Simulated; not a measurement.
# Pb2Pd4Y2, a composed functional: a self-consistent calculation at fixed positions

Program: an electronic-structure code (development build), plane waves with its own PAW datasets. The cell is strained, with displaced atoms. It was generated, and needn't be a real material.

## Input

Lengths are in Å, energies in eV and positions fractional. Keys for the starting density, mixing and convergence are left out.

```yaml
crystal:
  lattice:
    - [-3.271376, 0.037937, 3.401501]
    - [3.383052, -0.011439, 3.513177]
    - [-0.049376, 6.496295, 0.026498]
  atoms:
    - { symbol: Pb, position: [0.002229, 0.999465, 0.000263] }
    - { symbol: Pb, position: [0.498708, 0.5076, 0.501224] }
    - { symbol: Pd, position: [0.989387, 0.501507, 0.253885] }
    - { symbol: Pd, position: [0.496421, 0.998884, 0.749351] }
    - { symbol: Pd, position: [0.998739, 0.521712, 0.752122] }
    - { symbol: Pd, position: [0.494575, 0.994166, 0.252851] }
    - { symbol: "Y", position: [0.990175, 0.006879, 0.499138] }
    - { symbol: "Y", position: [0.500472, 0.502201, 0.993963] }
kpoints:
  mp_grid: { grid: [4, 4, 3], shift: [0.5, 0.0, 0.5] }
magnetization:
  spin_polarized: false
scf:
  occupations: { method: fermi_dirac }
  lower_state_search: "off"
hamiltonian:
  pseudopotentials: { kind: paw }
  xc: { exchange: r2scan, correlation: pbesol }
basis:
  ecutwfc: 500
```

## Result

- Free energy: -59585.6905 eV per cell, -7448.2113 eV per atom (its zero depends on the PAW datasets)
- Energy extrapolated to zero smearing: -59585.6314 eV per cell
- Valence electrons: 122
- k-points at the start of the run: 24
- Spin: not polarised

Electrons near each atom are the smooth valence density's integral over a sphere (radii in Å: Pb 1.40, Pd 1.40, Y 1.40). The spheres may overlap, only waves up to 11 Å⁻¹ are summed, and the values aren't ionic charges.

| Atom | Electrons |
|---|---|
| Pb 1 | 12.25 |
| Pb 2 | 12.25 |
| Pd 3 | 17.45 |
| Pd 4 | 17.47 |
| Pd 5 | 17.47 |
| Pd 6 | 17.45 |
| Y 7 | 9.01 |
| Y 8 | 9.00 |

Long-wave Fourier components of the smooth valence density, as the integral over the cell of the density times exp(-iG·r), in electrons:

| h k l | d, Å | Re | Im |
|---|---|---|---|
| 0 0 1 | 6.496 | -0.55 | 0.37 |
| 0 1 0 | 4.874 | 0.14 | 3.19 |
| 1 0 0 | 4.715 | -0.03 | 0.55 |
| 0 1 -1 | 3.908 | 6.53 | 0.23 |
| 0 1 1 | 3.888 | 3.81 | -0.27 |
| 1 0 1 | 3.846 | 6.10 | -0.81 |
| 1 0 -1 | 3.786 | 4.78 | -0.10 |
| 1 1 0 | 3.456 | -22.3 | -0.80 |
| 1 -1 0 | 3.326 | -22.1 | -1.95 |
| 0 0 2 | 3.248 | -22.1 | 1.64 |
| 1 1 1 | 3.061 | -2.32 | 0.34 |
| 1 1 -1 | 3.041 | 3.09 | -0.20 |
| 1 -1 1 | 2.979 | 1.42 | -0.72 |
| 1 -1 -1 | 2.942 | -0.58 | -1.31 |

This state isn't known to be the ground state.
